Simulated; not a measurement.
# S2, r2SCAN: a self-consistent calculation at fixed positions

Program: an electronic-structure code (development build), plane waves with its own PAW datasets. The system is an isolated atom, molecule or cluster in a periodic box.

## Input

Lengths are in Å, energies in eV and positions fractional. Keys for the starting density, mixing and convergence are left out.

```yaml
crystal:
  lattice:
    - [11.283251, 0.0, 0.0]
    - [0.0, 9.882968, 0.0]
    - [0.0, 0.0, 10.143931]
  atoms:
    - { symbol: S, position: [0.337754, 0.51941, 0.735692] }
    - { symbol: S, position: [0.520767, 0.461956, 0.558673] }
kpoints:
  mp_grid: { grid: [1, 1, 1], shift: [0.0, 0.0, 0.0] }
magnetization:
  spin_polarized: false
scf:
  occupations: { method: fermi_dirac }
  lower_state_search: "off"
hamiltonian:
  pseudopotentials: { kind: paw }
  xc: r2scan
basis:
  ecutwfc: 500
```

## Result

- Free energy: -1806.2455 eV per cell, -903.1228 eV per atom (its zero depends on the PAW datasets)
- Energy extrapolated to zero smearing: -1806.1063 eV per cell
- Valence electrons: 12
- k-points at the start of the run: 1
- Spin: not polarised

Electrons near each atom are the smooth valence density's integral over a sphere (radii in Å: S 1.32). The spheres may overlap, only waves up to 11 Å⁻¹ are summed, and the values aren't ionic charges.

| Atom | Electrons |
|---|---|
| S 1 | 4.69 |
| S 2 | 4.69 |

Long-wave Fourier components of the smooth valence density, as its integral over the cell times exp(-iG·r), in electrons:

| h k l | d, Å | Re | Im |
|---|---|---|---|
| 1 0 0 | 11.283 | -8.56 | -4.08 |
| 0 0 1 | 10.144 | -5.68 | 7.54 |
| 0 1 0 | 9.883 | -10.8 | -0.63 |
| 1 0 1 | 7.544 | 9.16 | -4.77 |
| 1 0 -1 | 7.544 | 0.91 | 4.47 |
| 1 1 0 | 7.434 | 8.35 | 4.59 |
| 1 -1 0 | 7.434 | 7.03 | 2.86 |
| 0 1 1 | 7.079 | 4.92 | -5.79 |
| 0 1 -1 | 7.079 | 5.24 | 7.86 |
| 1 1 1 | 5.996 | -8.54 | 3.83 |
| 1 1 -1 | 5.996 | -0.80 | -5.58 |
| 1 -1 1 | 5.996 | -7.98 | 4.77 |
| 1 -1 -1 | 5.996 | -0.67 | -2.51 |
| 2 0 0 | 5.642 | 2.46 | 3.03 |

This state isn't known to be the ground state.
